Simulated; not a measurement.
# AsN, a composed functional: a self-consistent calculation at fixed positions

Program: an electronic-structure code (development build), plane waves with its own PAW datasets. The system is an isolated atom, molecule or cluster in a periodic box.

## Input

Lengths are in Å, energies in eV and positions fractional. Keys for the starting density, mixing and convergence are left out.

```yaml
crystal:
  lattice:
    - [11.896878, 0.0, 0.0]
    - [0.0, 11.896878, 0.0]
    - [0.0, 0.0, 11.896878]
  atoms:
    - { symbol: As, position: [0.5, 0.5, 0.427850421], spin: 1.0 }
    - { symbol: "N", position: [0.5, 0.5, 0.572149579], spin: 1.0 }
kpoints:
  mp_grid: { grid: [1, 1, 1], shift: [0.0, 0.0, 0.0] }
magnetization:
  spin_polarized: true
scf:
  occupations: { method: gaussian, width: 0.0946 }
hamiltonian:
  pseudopotentials: { kind: paw }
  xc: { exchange: { rpw86: 0.15, slater: 0.85 }, correlation: lda }
basis:
  ecutwfc: 420
```

## Result

- Free energy: -5169.9937 eV per cell, -2584.9968 eV per atom (its zero depends on the PAW datasets)
- Energy extrapolated to zero smearing: -5169.9937 eV per cell
- Valence electrons: 20
- k-points at the start of the run: 1
- Spin: collinear, with every site's spin moment under 0.01 μB

Electrons near each atom are the smooth valence density's integral over a sphere (radii in Å: As 1.40, N 1.02). The spheres may overlap, only waves up to 11 Å⁻¹ are summed, and the values aren't ionic charges.

| Atom | Electrons |
|---|---|
| As 1 | 14.24 |
| N 2 | 4.56 |

Long-wave Fourier components of the smooth valence density, as its integral over the cell times exp(-iG·r), in electrons:

| h k l | d, Å | Re | Im |
|---|---|---|---|
| 0 0 1 | 11.897 | -17.4 | -3.94 |
| 0 1 0 | 11.897 | -19.4 | 0.00 |
| 1 0 0 | 11.897 | -19.4 | 0.00 |
| 0 1 1 | 8.412 | 16.9 | 3.85 |
| 0 1 -1 | 8.412 | 16.9 | -3.85 |
| 1 0 1 | 8.412 | 16.9 | 3.85 |
| 1 0 -1 | 8.412 | 16.9 | -3.85 |
| 1 1 0 | 8.412 | 18.8 | 0.00 |
| 1 -1 0 | 8.412 | 18.8 | 0.00 |
| 1 1 1 | 6.869 | -16.4 | -3.76 |
| 1 1 -1 | 6.869 | -16.4 | 3.76 |
| 1 -1 1 | 6.869 | -16.4 | -3.76 |
| 1 -1 -1 | 6.869 | -16.4 | 3.76 |
| 0 0 2 | 5.948 | 10.9 | 6.56 |

This state isn't known to be the ground state.
